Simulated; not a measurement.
# Gd2Mn2Si2, PBE: a self-consistent calculation at fixed positions

Program: an electronic-structure code (development build), plane waves with its own PAW datasets. The cell matches entry 1521339 of the Crystallography Open Database, at 1.017 times its volume per atom.

## Input

Lengths are in Å, energies in eV and positions fractional. Keys for the starting density, mixing and convergence are left out.

```yaml
crystal:
  lattice:
    - [4.038111, 0.0, 0.0]
    - [0.0, 4.038111, 0.0]
    - [0.0, 0.0, 7.199421]
  atoms:
    - { symbol: Gd, position: [0.25, 0.25, 0.661] }
    - { symbol: Gd, position: [0.75, 0.75, 0.339] }
    - { symbol: Mn, position: [0.75, 0.25, 0.0] }
    - { symbol: Mn, position: [0.25, 0.75, 0.0] }
    - { symbol: Si, position: [0.25, 0.25, 0.22] }
    - { symbol: Si, position: [0.75, 0.75, 0.78] }
kpoints:
  mp_grid: { grid: [5, 5, 3], shift: [0.0, 0.0, 0.0] }
magnetization:
  spin_polarized: false
scf:
  occupations: { method: fermi_dirac }
  lower_state_search: "off"
hamiltonian:
  pseudopotentials: { kind: paw }
  xc: pbe
basis:
  ecutwfc: 420
```

## Result

- Free energy: -27721.6773 eV per cell, -4620.2795 eV per atom (its zero depends on the PAW datasets)
- Energy extrapolated to zero smearing: -27720.7607 eV per cell
- Valence electrons: 74
- k-points at the start of the run: 12
- Spin: not polarised

Electrons near each atom are the smooth valence density's integral over a sphere (radii in Å: Gd 1.40, Mn 1.40, Si 1.40). The spheres may overlap, only waves up to 11 Å⁻¹ are summed, and the values aren't ionic charges.

| Atom | Electrons |
|---|---|
| Gd 1 | 15.89 |
| Gd 2 | 15.89 |
| Mn 3 | 14.45 |
| Mn 4 | 14.45 |
| Si 5 | 3.44 |
| Si 6 | 3.44 |

Long-wave Fourier components of the smooth valence density, as its integral over the cell times exp(-iG·r), in electrons:

| h k l | d, Å | Re | Im |
|---|---|---|---|
| 0 0 1 | 7.199 | 12.2 | 0.00 |
| 0 0 2 | 3.600 | 9.13 | 0.00 |
| 0 1 1 | 3.522 | 17.0 | 0.00 |
| 0 1 -1 | 3.522 | -17.0 | 0.00 |
| 1 0 1 | 3.522 | 17.0 | 0.00 |
| 1 0 -1 | 3.522 | -17.0 | 0.00 |
| 1 1 0 | 2.855 | -1.86 | 0.00 |
| 1 -1 0 | 2.855 | 1.86 | 0.00 |
| 0 1 2 | 2.687 | -17.6 | 0.00 |
| 0 1 -2 | 2.687 | 17.6 | 0.00 |
| 1 0 2 | 2.687 | -17.6 | 0.00 |
| 1 0 -2 | 2.687 | 17.6 | 0.00 |
| 1 1 1 | 2.654 | 28.9 | 0.00 |
| 1 1 -1 | 2.654 | 28.9 | 0.00 |

This state isn't known to be the ground state.
